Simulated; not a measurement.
# SO4Au, PBE: a self-consistent calculation at fixed positions

Program: an electronic-structure code (development build), plane waves with its own PAW datasets. The cell is a known structure type with other elements put in, at an estimated volume. It was generated, and needn't be a real material.

## Input

Lengths are in Å, energies in eV and positions fractional. Keys for the starting density, mixing and convergence are left out.

```yaml
crystal:
  lattice:
    - [0.0, 3.709312, 3.709312]
    - [3.709312, 0.0, 3.709312]
    - [3.709312, 3.709312, 0.0]
  atoms:
    - { symbol: S, position: [0.0, 0.0, 0.0] }
    - { symbol: O, position: [0.88, 0.88, 0.88] }
    - { symbol: O, position: [0.88, 0.88, 0.36] }
    - { symbol: O, position: [0.36, 0.88, 0.88] }
    - { symbol: O, position: [0.88, 0.36, 0.88] }
    - { symbol: Au, position: [0.75, 0.75, 0.75] }
kpoints:
  mp_grid: { grid: [4, 4, 4], shift: [0.0, 0.0, 0.0] }
magnetization:
  spin_polarized: false
scf:
  occupations: { method: fermi_dirac, width: 0.0311 }
  lower_state_search: "off"
hamiltonian:
  pseudopotentials: { kind: paw }
  xc: pbe
basis:
  ecutwfc: 420
```

## Result

- Free energy: -16301.9622 eV per cell, -2716.9937 eV per atom (its zero depends on the PAW datasets)
- Energy extrapolated to zero smearing: -16301.9548 eV per cell
- Valence electrons: 49
- k-points at the start of the run: 8
- Spin: not polarised

Electrons near each atom are the smooth valence density's integral over a sphere (radii in Å: S 1.32, O 0.95, Au 1.40). The spheres may overlap, only waves up to 11 Å⁻¹ are summed, and the values aren't ionic charges.

| Atom | Electrons |
|---|---|
| S 1 | 9.03 |
| O 2 | 6.22 |
| O 3 | 6.22 |
| O 4 | 6.22 |
| O 5 | 6.22 |
| Au 6 | 20.98 |

Long-wave Fourier components of the smooth valence density, as its integral over the cell times exp(-iG·r), in electrons:

| h k l | d, Å | Re | Im |
|---|---|---|---|
| 0 0 1 | 4.283 | 11.7 | 21.2 |
| 0 1 0 | 4.283 | 11.7 | 21.2 |
| 1 0 0 | 4.283 | 11.7 | 21.2 |
| 1 1 1 | 4.283 | 11.7 | -21.2 |
| 0 1 1 | 3.709 | -9.07 | 0.00 |
| 1 0 1 | 3.709 | -9.07 | 0.00 |
| 1 1 0 | 3.709 | -9.07 | 0.00 |
| 1 -1 0 | 2.623 | 12.0 | 0.00 |
| 0 1 -1 | 2.623 | 12.0 | 0.00 |
| 1 0 -1 | 2.623 | 12.0 | 0.00 |
| 1 2 1 | 2.623 | 12.0 | 0.00 |
| 2 1 1 | 2.623 | 12.0 | 0.00 |
| 1 1 2 | 2.623 | 12.0 | 0.00 |
| 1 -1 1 | 2.237 | -3.57 | 3.36 |

This state isn't known to be the ground state.
